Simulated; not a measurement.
# Sn4Tl2Ge, PBE: a self-consistent calculation at fixed positions

Program: an electronic-structure code (development build), plane waves with its own PAW datasets. The cell is a known structure type with other elements put in, then strained and with its atoms displaced. It was generated, and needn't be a real material.

## Input

Lengths are in Å, energies in eV and positions fractional. Keys for the starting density, mixing and convergence are left out.

```yaml
crystal:
  lattice:
    - [4.113544, -0.068782, -0.020591]
    - [-2.116339, 3.647611, 0.110626]
    - [-2.139493, 1.592487, 12.612256]
  atoms:
    - { symbol: Sn, position: [0.30318, 0.733871, 0.868656] }
    - { symbol: Sn, position: [0.710088, 0.289421, 0.130545] }
    - { symbol: Tl, position: [0.411549, 0.547046, 0.272306] }
    - { symbol: Tl, position: [0.546674, 0.404141, 0.726345] }
    - { symbol: Ge, position: [0.035431, 0.015319, 0.000178] }
    - { symbol: Sn, position: [0.138464, 0.878721, 0.404593] }
    - { symbol: Sn, position: [0.867101, 0.125162, 0.591007] }
kpoints:
  mp_grid: { grid: [5, 5, 2], shift: [0.0, 0.0, 0.0] }
magnetization:
  spin_polarized: false
scf:
  occupations: { method: fermi_dirac }
  lower_state_search: "off"
hamiltonian:
  pseudopotentials: { kind: paw }
  xc: pbe
basis:
  ecutwfc: 420
```

## Result

- Free energy: -51278.0527 eV per cell, -7325.4361 eV per atom (its zero depends on the PAW datasets)
- Energy extrapolated to zero smearing: -51277.9803 eV per cell
- Valence electrons: 96
- k-points at the start of the run: 26
- Spin: not polarised

Electrons near each atom are the smooth valence density's integral over a sphere (radii in Å: Sn 1.40, Tl 1.40, Ge 1.40). The spheres may overlap, only waves up to 11 Å⁻¹ are summed, and the values aren't ionic charges.

| Atom | Electrons |
|---|---|
| Sn 1 | 12.20 |
| Sn 2 | 12.20 |
| Tl 3 | 11.45 |
| Tl 4 | 11.43 |
| Ge 5 | 12.80 |
| Sn 6 | 12.18 |
| Sn 7 | 12.17 |

Long-wave Fourier components of the smooth valence density, as its integral over the cell times exp(-iG·r), in electrons:

| h k l | d, Å | Re | Im |
|---|---|---|---|
| 0 0 1 | 12.553 | 5.93 | -0.29 |
| 0 0 2 | 6.277 | -0.88 | 0.04 |
| 0 0 3 | 4.184 | 6.70 | 0.10 |
| 1 -1 -1 | 3.619 | 2.57 | -1.33 |
| 0 1 1 | 3.580 | 0.05 | 1.50 |
| 0 1 0 | 3.572 | 6.09 | -3.18 |
| 1 -1 0 | 3.535 | 3.30 | -2.07 |
| 1 0 0 | 3.514 | 2.51 | -4.22 |
| 1 0 -1 | 3.451 | -0.07 | -0.41 |
| 1 -1 -2 | 3.423 | -3.62 | -0.29 |
| 0 1 2 | 3.326 | -2.20 | 1.89 |
| 1 0 1 | 3.321 | -2.31 | -3.13 |
| 0 1 -1 | 3.308 | -1.02 | -2.00 |
| 1 -1 1 | 3.221 | -5.00 | -2.07 |

This state isn't known to be the ground state.
